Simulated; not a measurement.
# Hg4La4Cs4Se12, r2SCAN: a self-consistent calculation at fixed positions

Program: an electronic-structure code (development build), plane waves with its own PAW datasets. The cell is strained, with displaced atoms. It was generated, and needn't be a real material.

## Input

Lengths are in Å, energies in eV and positions fractional. Keys for the starting density, mixing and convergence are left out.

```yaml
crystal:
  lattice:
    - [8.994876, -0.03458, -0.057214]
    - [2.279619, -8.038602, 0.005619]
    - [4.571587, 0.011604, -11.67027]
  atoms:
    - { symbol: Hg, position: [0.343703, 0.083643, 0.749664] }
    - { symbol: Hg, position: [0.84062, 0.061672, 0.759336] }
    - { symbol: Hg, position: [0.139315, 0.885854, 0.260245] }
    - { symbol: Hg, position: [0.638765, 0.919207, 0.243477] }
    - { symbol: La, position: [0.001129, 0.987429, 0.008793] }
    - { symbol: La, position: [0.479261, 0.009868, 0.010426] }
    - { symbol: La, position: [0.212466, 0.994832, 0.493435] }
    - { symbol: La, position: [0.7461, 0.012595, 0.509973] }
    - { symbol: Cs, position: [0.485113, 0.509106, 0.753746] }
    - { symbol: Cs, position: [0.005969, 0.537875, 0.744405] }
    - { symbol: Cs, position: [0.991089, 0.494809, 0.248046] }
    - { symbol: Cs, position: [0.515999, 0.473059, 0.243751] }
    - { symbol: Se, position: [0.212831, 0.266364, 0.950883] }
    - { symbol: Se, position: [0.696001, 0.249305, 0.953558] }
    - { symbol: Se, position: [0.052265, 0.748796, 0.449812] }
    - { symbol: Se, position: [0.597271, 0.742103, 0.443731] }
    - { symbol: Se, position: [0.297117, 0.759756, 0.044924] }
    - { symbol: Se, position: [0.793563, 0.741685, 0.057685] }
    - { symbol: Se, position: [0.407993, 0.244743, 0.553084] }
    - { symbol: Se, position: [0.8979, 0.254875, 0.551385] }
    - { symbol: Se, position: [0.168778, 0.902444, 0.732244] }
    - { symbol: Se, position: [0.667861, 0.858987, 0.731799] }
    - { symbol: Se, position: [0.337861, 0.09152, 0.280669] }
    - { symbol: Se, position: [0.847358, 0.134528, 0.25576] }
kpoints:
  mp_grid: { grid: [3, 3, 2], shift: [0.5, 0.0, 0.5] }
magnetization:
  spin_polarized: false
scf:
  occupations: { method: fermi_dirac }
  lower_state_search: "off"
hamiltonian:
  pseudopotentials: { kind: paw }
  xc: r2scan
basis:
  ecutwfc: 500
```

## Result

- Free energy: -168885.2213 eV per cell, -7036.8842 eV per atom (its zero depends on the PAW datasets)
- Energy extrapolated to zero smearing: -168885.2210 eV per cell
- Valence electrons: 352
- k-points at the start of the run: 9
- Spin: not polarised

Electrons near each atom are the smooth valence density's integral over a sphere (radii in Å: Hg 1.40, La 1.40, Cs 1.40, Se 1.40). The spheres may overlap, only waves up to 11 Å⁻¹ are summed, and the values aren't ionic charges.

| Atom | Electrons |
|---|---|
| Hg 1 | 18.60 |
| Hg 2 | 18.53 |
| Hg 3 | 18.60 |
| Hg 4 | 18.61 |
| La 5 | 8.07 |
| La 6 | 8.08 |
| La 7 | 8.20 |
| La 8 | 8.16 |
| Cs 9 | 6.68 |
| Cs 10 | 6.68 |
| Cs 11 | 6.68 |
| Cs 12 | 6.68 |
| Se 13 | 14.99 |
| Se 14 | 14.99 |
| Se 15 | 15.15 |
| Se 16 | 14.97 |
| Se 17 | 15.07 |
| Se 18 | 15.04 |
| Se 19 | 15.02 |
| Se 20 | 15.05 |
| Se 21 | 15.12 |
| Se 22 | 15.04 |
| Se 23 | 15.20 |
| Se 24 | 15.01 |

Long-wave Fourier components of the smooth valence density, as its integral over the cell times exp(-iG·r), in electrons:

| h k l | d, Å | Re | Im |
|---|---|---|---|
| 0 0 1 | 11.641 | -5.87 | -1.70 |
| 1 0 1 | 8.139 | -1.59 | -4.34 |
| 1 0 0 | 8.067 | 1.83 | 3.19 |
| 0 1 0 | 8.030 | 113 | 6.10 |
| 1 1 1 | 6.639 | -2.68 | -1.05 |
| 0 1 -1 | 6.625 | -36.8 | -2.21 |
| 1 1 0 | 6.615 | -2.01 | 2.32 |
| 0 1 1 | 6.594 | 26.2 | 0.58 |
| 0 0 2 | 5.820 | -26.5 | -0.97 |
| 1 0 2 | 5.814 | 7.20 | 1.37 |
| 1 0 -1 | 5.736 | -8.01 | 0.46 |
| 1 1 2 | 5.179 | 0.85 | 4.14 |
| 1 1 -1 | 5.145 | 4.85 | 4.53 |
| 1 -1 1 | 5.095 | -5.54 | 14.4 |

This state isn't known to be the ground state.
